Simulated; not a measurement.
# CCl3, a composed functional: a self-consistent calculation at fixed positions

Program: an electronic-structure code (development build), plane waves with its own PAW datasets. The system is an isolated atom, molecule or cluster in a periodic box.

## Input

Lengths are in Å, energies in eV and positions fractional. Keys for the starting density, mixing and convergence are left out.

```yaml
crystal:
  lattice:
    - [9.088953, 0.0, 0.0]
    - [0.0, 10.115672, 0.0]
    - [0.0, 0.0, 9.875693]
  atoms:
    - { symbol: C, position: [0.425163184, 0.526508245, 0.52949123], spin: 1.0 }
    - { symbol: Cl, position: [0.588610196, 0.613405986, 0.575695865] }
    - { symbol: Cl, position: [0.4403704, 0.476147015, 0.361118433] }
    - { symbol: Cl, position: [0.411389804, 0.386594014, 0.638881567] }
kpoints:
  mp_grid: { grid: [1, 1, 1], shift: [0, 0, 0] }
magnetization:
  spin_polarized: true
scf:
  occupations: { method: fermi_dirac }
hamiltonian:
  pseudopotentials: { kind: paw }
  xc:
    exchange: pbe
    correlation: pbe
    exx: { coeff: 0.324, omega: 0.285 }
basis:
  ecutwfc: 420
```

## Result

- Free energy: -3490.5804 eV per cell, -872.6451 eV per atom (its zero depends on the PAW datasets)
- Valence electrons: 25
- k-points at the start of the run: 1
- Spin: collinear
- Total spin moment of the cell: about 1.0 μB

Electrons near each atom are the smooth valence density's integral over a sphere (radii in Å: C 1.06, Cl 1.28). The spheres may overlap, only waves up to 11 Å⁻¹ are summed, and the values aren't ionic charges. The spin moments are the program's own, from other spheres that don't overlap.

| Atom | Electrons | Spin moment, μB |
|---|---|---|
| C 1 | 3.88 | 0.40 |
| Cl 2 | 6.32 | 0.05 |
| Cl 3 | 6.36 | 0.05 |
| Cl 4 | 6.31 | 0.05 |

Long-wave Fourier components of the smooth valence density, as its integral over the cell times exp(-iG·r), in electrons:

| h k l | d, Å | Re | Im |
|---|---|---|---|
| 0 1 0 | 10.116 | -20.1 | -0.35 |
| 0 0 1 | 9.876 | -17.9 | 3.68 |
| 1 0 0 | 9.089 | -20.3 | -4.03 |
| 0 1 1 | 7.066 | 14.9 | -2.64 |
| 0 1 -1 | 7.066 | 14.0 | 0.78 |
| 1 1 0 | 6.761 | 12.2 | 4.01 |
| 1 -1 0 | 6.761 | 20.7 | 3.46 |
| 1 0 1 | 6.688 | 14.1 | -0.38 |
| 1 0 -1 | 6.688 | 15.0 | 4.74 |
| 1 1 1 | 5.579 | -8.45 | -2.50 |
| 1 1 -1 | 5.579 | -9.11 | -0.39 |
| 1 -1 1 | 5.579 | -13.9 | 0.19 |
| 1 -1 -1 | 5.579 | -15.6 | -6.04 |
| 0 2 0 | 5.058 | 9.72 | 0.59 |

This state isn't known to be the ground state.
